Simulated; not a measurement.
# Mn2Lu4Se8, a composed functional: a self-consistent calculation at fixed positions

Program: an electronic-structure code (development build), plane waves with its own PAW datasets. The cell is a known structure type with other elements put in, at an estimated volume. It was generated, and needn't be a real material.

## Input

Lengths are in Å, energies in eV and positions fractional. Keys for the starting density, mixing and convergence are left out.

```yaml
crystal:
  lattice:
    - [0.0, 5.732212, 5.732212]
    - [5.732212, 0.0, 5.732212]
    - [5.732212, 5.732212, 0.0]
  atoms:
    - { symbol: Mn, position: [0.0, 0.0, 0.0] }
    - { symbol: Mn, position: [0.25, 0.25, 0.25] }
    - { symbol: Lu, position: [0.625, 0.625, 0.625] }
    - { symbol: Lu, position: [0.125, 0.625, 0.625] }
    - { symbol: Lu, position: [0.625, 0.625, 0.125] }
    - { symbol: Lu, position: [0.625, 0.125, 0.625] }
    - { symbol: Se, position: [0.373, 0.373, 0.373] }
    - { symbol: Se, position: [0.369, 0.877, 0.877] }
    - { symbol: Se, position: [0.373, 0.373, 0.881] }
    - { symbol: Se, position: [0.877, 0.369, 0.877] }
    - { symbol: Se, position: [0.881, 0.373, 0.373] }
    - { symbol: Se, position: [0.877, 0.877, 0.877] }
    - { symbol: Se, position: [0.373, 0.881, 0.373] }
    - { symbol: Se, position: [0.877, 0.877, 0.369] }
kpoints:
  mp_grid: { grid: [3, 3, 3], shift: [0.0, 0.0, 0.0] }
magnetization:
  spin_polarized: false
scf:
  occupations: { method: fermi_dirac }
  lower_state_search: "off"
hamiltonian:
  pseudopotentials: { kind: paw }
  xc: { exchange: b88, correlation: pbe }
basis:
  ecutwfc: 420
```

## Result

- Free energy: -110736.0442 eV per cell, -7909.7174 eV per atom (its zero depends on the PAW datasets)
- Energy extrapolated to zero smearing: -110735.6992 eV per cell
- Valence electrons: 258
- k-points at the start of the run: 4
- Spin: not polarised

Electrons near each atom are the smooth valence density's integral over a sphere (radii in Å: Mn 1.40, Lu 1.40, Se 1.40). The spheres may overlap, only waves up to 11 Å⁻¹ are summed, and the values aren't ionic charges.

| Atom | Electrons |
|---|---|
| Mn 1 | 14.30 |
| Mn 2 | 14.30 |
| Lu 3 | 22.70 |
| Lu 4 | 22.70 |
| Lu 5 | 22.70 |
| Lu 6 | 22.70 |
| Se 7 | 15.10 |
| Se 8 | 15.10 |
| Se 9 | 15.10 |
| Se 10 | 15.10 |
| Se 11 | 15.10 |
| Se 12 | 15.10 |
| Se 13 | 15.10 |
| Se 14 | 15.10 |

Long-wave Fourier components of the smooth valence density, as its integral over the cell times exp(-iG·r), in electrons:

| h k l | d, Å | Re | Im |
|---|---|---|---|
| 0 0 1 | 6.619 | -16.7 | 16.7 |
| 0 1 0 | 6.619 | -16.7 | 16.7 |
| 1 0 0 | 6.619 | -16.7 | 16.7 |
| 1 1 1 | 6.619 | -16.7 | -16.7 |
| 0 1 -1 | 4.053 | 23.9 | 0.00 |
| 1 0 -1 | 4.053 | 23.9 | 0.00 |
| 1 1 2 | 4.053 | 23.9 | 0.00 |
| 1 2 1 | 4.053 | 23.9 | 0.00 |
| 1 -1 0 | 4.053 | 23.9 | 0.00 |
| 2 1 1 | 4.053 | 23.9 | 0.00 |
| 0 1 2 | 3.457 | 37.7 | 37.7 |
| 0 2 1 | 3.457 | 37.7 | 37.7 |
| 1 0 2 | 3.457 | 37.7 | 37.7 |
| 1 1 -1 | 3.457 | 37.7 | -37.7 |

This state isn't known to be the ground state.
